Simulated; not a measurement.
# Ga4MoRbAlF4, r2SCAN: a self-consistent calculation at fixed positions

Program: an electronic-structure code (development build), plane waves with its own PAW datasets. The cell is a stack of two films. It was generated, and needn't be a real material.

## Input

Lengths are in Å, energies in eV and positions fractional. Keys for the starting density, mixing and convergence are left out.

```yaml
crystal:
  lattice:
    - [3.87266, 0.010065, 0.028134]
    - [1.045597, 6.960219, 0.128674]
    - [0.052568, 0.121061, 7.324119]
  atoms:
    - { symbol: Ga, position: [0.01891, 0.26271, 0.284533] }
    - { symbol: Ga, position: [0.320248, 0.691026, 0.163978] }
    - { symbol: Mo, position: [0.688556, 0.978618, 0.223947] }
    - { symbol: Ga, position: [0.90288, 0.563644, 0.350693] }
    - { symbol: Ga, position: [0.470453, 0.393871, 0.114451] }
    - { symbol: Rb, position: [0.606747, 0.675422, 0.839145] }
    - { symbol: Al, position: [0.104782, 0.172161, 0.630806] }
    - { symbol: F, position: [0.596743, 0.184608, 0.622012] }
    - { symbol: F, position: [0.115326, 0.175906, 0.839432] }
    - { symbol: F, position: [0.071605, 0.920012, 0.631286] }
    - { symbol: F, position: [0.124594, 0.465448, 0.633108] }
kpoints:
  mp_grid: { grid: [5, 3, 3], shift: [0.5, 0.0, 0.0] }
magnetization:
  spin_polarized: false
scf:
  occupations: { method: fermi_dirac }
  lower_state_search: "off"
hamiltonian:
  pseudopotentials: { kind: paw }
  xc: r2scan
basis:
  ecutwfc: 500
```

## Result

- Free energy: -27185.1385 eV per cell, -2471.3762 eV per atom (its zero depends on the PAW datasets)
- Energy extrapolated to zero smearing: -27185.0351 eV per cell
- Valence electrons: 106
- k-points at the start of the run: 23
- Spin: not polarised

Electrons near each atom are the smooth valence density's integral over a sphere (radii in Å: Ga 1.40, Mo 1.40, Rb 1.40, Al 1.40, F 0.96). The spheres may overlap, only waves up to 11 Å⁻¹ are summed, and the values aren't ionic charges.

| Atom | Electrons |
|---|---|
| Ga 1 | 12.50 |
| Ga 2 | 12.49 |
| Mo 3 | 12.20 |
| Ga 4 | 12.19 |
| Ga 5 | 12.35 |
| Rb 6 | 7.55 |
| Al 7 | 4.58 |
| F 8 | 6.78 |
| F 9 | 6.87 |
| F 10 | 6.76 |
| F 11 | 6.71 |

Long-wave Fourier components of the smooth valence density, as its integral over the cell times exp(-iG·r), in electrons:

| h k l | d, Å | Re | Im |
|---|---|---|---|
| 0 0 1 | 7.320 | -0.22 | -23.6 |
| 0 1 0 | 6.955 | -10.8 | -7.44 |
| 0 1 1 | 5.130 | -0.35 | 13.7 |
| 0 1 -1 | 4.959 | -4.92 | -5.30 |
| 1 0 0 | 3.828 | 6.53 | -2.63 |
| 0 0 2 | 3.660 | -30.3 | -16.8 |
| 1 1 0 | 3.590 | -0.09 | 0.49 |
| 0 2 0 | 3.477 | -1.86 | -6.36 |
| 1 0 1 | 3.405 | -13.3 | -3.95 |
| 1 0 -1 | 3.380 | -25.6 | -7.43 |
| 0 1 2 | 3.285 | -4.05 | -0.65 |
| 1 1 1 | 3.257 | 14.9 | -1.66 |
| 0 1 -2 | 3.195 | -3.59 | 3.99 |
| 1 1 -1 | 3.191 | 9.01 | -2.47 |

This state isn't known to be the ground state.
